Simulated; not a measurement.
# Br2N2Hf3B2Co3, PBE: a self-consistent calculation at fixed positions

Program: an electronic-structure code (development build), plane waves with its own PAW datasets. The cell is a stack of two films. It was generated, and needn't be a real material.

## Input

Lengths are in Å, energies in eV and positions fractional. Keys for the starting density, mixing and convergence are left out.

```yaml
crystal:
  lattice:
    - [4.649557, -0.03627, 0.071131]
    - [-0.026715, 3.43001, -0.009835]
    - [0.205029, -0.038488, 13.242508]
  atoms:
    - { symbol: Br, position: [0.879162, 0.348688, 0.555542] }
    - { symbol: Br, position: [0.373233, 0.878847, 0.108147] }
    - { symbol: "N", position: [0.857456, 0.371397, 0.312694] }
    - { symbol: "N", position: [0.357562, 0.886563, 0.360168] }
    - { symbol: Hf, position: [0.884463, 0.872796, 0.394381] }
    - { symbol: Hf, position: [0.368134, 0.340367, 0.269909] }
    - { symbol: B, position: [0.157189, 0.844392, 0.715485] }
    - { symbol: B, position: [0.682596, 0.863907, 0.822795] }
    - { symbol: Co, position: [0.404454, 0.301544, 0.775729] }
    - { symbol: Co, position: [0.897749, 0.320757, 0.766643] }
    - { symbol: Co, position: [0.658089, 0.327453, 0.938564] }
    - { symbol: Hf, position: [0.150709, 0.843759, 0.941976] }
kpoints:
  mp_grid: { grid: [4, 5, 2], shift: [0.5, 0.0, 0.0] }
magnetization:
  spin_polarized: false
scf:
  occupations: { method: fermi_dirac }
  lower_state_search: "off"
hamiltonian:
  pseudopotentials: { kind: paw }
  xc: pbe
basis:
  ecutwfc: 420
```

## Result

- Free energy: -69192.6909 eV per cell, -5766.0576 eV per atom (its zero depends on the PAW datasets)
- Energy extrapolated to zero smearing: -69192.5508 eV per cell
- Valence electrons: 159
- k-points at the start of the run: 20
- Spin: not polarised

Electrons near each atom are the smooth valence density's integral over a sphere (radii in Å: Br 1.40, N 1.02, Hf 1.40, B 1.15, Co 1.39). The spheres may overlap, only waves up to 11 Å⁻¹ are summed, and the values aren't ionic charges.

| Atom | Electrons |
|---|---|
| Br 1 | 6.14 |
| Br 2 | 6.31 |
| N 3 | 5.00 |
| N 4 | 4.98 |
| Hf 5 | 24.24 |
| Hf 6 | 24.20 |
| B 7 | 2.48 |
| B 8 | 2.78 |
| Co 9 | 16.94 |
| Co 10 | 17.10 |
| Co 11 | 16.62 |
| Hf 12 | 23.86 |

Long-wave Fourier components of the smooth valence density, as its integral over the cell times exp(-iG·r), in electrons:

| h k l | d, Å | Re | Im |
|---|---|---|---|
| 0 0 1 | 13.238 | 15.0 | 2.95 |
| 0 0 2 | 6.619 | -21.0 | 63.2 |
| 1 0 0 | 4.647 | 6.08 | -5.96 |
| 1 0 1 | 4.428 | -21.2 | -9.01 |
| 0 0 3 | 4.413 | 23.0 | 3.18 |
| 1 0 -1 | 4.344 | -4.21 | -25.8 |
| 1 0 2 | 3.860 | 11.7 | 24.7 |
| 1 0 -2 | 3.750 | 27.2 | 1.93 |
| 0 1 0 | 3.430 | -0.17 | -21.8 |
| 0 1 -1 | 3.324 | -18.6 | 2.59 |
| 0 1 1 | 3.316 | 12.3 | -10.9 |
| 0 0 4 | 3.309 | 19.5 | 7.72 |
| 1 0 3 | 3.250 | 26.2 | -19.3 |
| 1 0 -3 | 3.152 | -14.4 | 12.6 |

This state isn't known to be the ground state.
